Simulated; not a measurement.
# Ce, r2SCAN: a self-consistent calculation at fixed positions

Program: an electronic-structure code (development build), plane waves with its own PAW datasets. The cell is a known structure type with other elements put in, at an estimated volume. It was generated, and needn't be a real material.

## Input

Lengths are in Å, energies in eV and positions fractional. Keys for the starting density, mixing and convergence are left out.

```yaml
crystal:
  lattice:
    - [0.0, 2.969383, 2.969383]
    - [2.969383, 0.0, 2.969383]
    - [2.969383, 2.969383, 0.0]
  atoms:
    - { symbol: Ce, position: [0.0, 0.0, 0.0] }
kpoints:
  mp_grid: { grid: [5, 5, 5], shift: [0.0, 0.0, 0.0] }
magnetization:
  spin_polarized: false
scf:
  occupations: { method: methfessel_paxton, width: 0.0522 }
  lower_state_search: standard
hamiltonian:
  pseudopotentials: { kind: paw }
  xc: r2scan
basis:
  ecutwfc: 500
```

## Result

- Free energy: -6588.5336 eV per cell, -6588.5336 eV per atom (its zero depends on the PAW datasets)
- Energy extrapolated to zero smearing: -6588.5340 eV per cell
- Valence electrons: 12
- k-points at the start of the run: 10
- Spin: not polarised

Electrons near each atom are the smooth valence density's integral over a sphere (radii in Å: Ce 1.40). The spheres may overlap, only waves up to 11 Å⁻¹ are summed, and the values aren't ionic charges.

| Atom | Electrons |
|---|---|
| Ce 1 | 9.15 |

Long-wave Fourier components of the smooth valence density, as its integral over the cell times exp(-iG·r), in electrons:

| h k l | d, Å | Re | Im |
|---|---|---|---|
| 0 0 1 | 3.429 | 5.45 | 0.00 |
| 0 1 0 | 3.429 | 5.45 | 0.00 |
| 1 0 0 | 3.429 | 5.45 | 0.00 |
| 1 1 1 | 3.429 | 5.45 | 0.00 |
| 0 1 1 | 2.969 | 4.44 | 0.00 |
| 1 0 1 | 2.969 | 4.44 | 0.00 |
| 1 1 0 | 2.969 | 4.44 | 0.00 |
| 0 1 -1 | 2.100 | 2.00 | 0.00 |
| 1 0 -1 | 2.100 | 2.00 | 0.00 |
| 1 1 2 | 2.100 | 2.00 | 0.00 |
| 1 2 1 | 2.100 | 2.00 | 0.00 |
| 1 -1 0 | 2.100 | 2.00 | 0.00 |
| 2 1 1 | 2.100 | 2.00 | 0.00 |
| 0 1 2 | 1.791 | 0.82 | 0.00 |

This state isn't known to be the ground state.
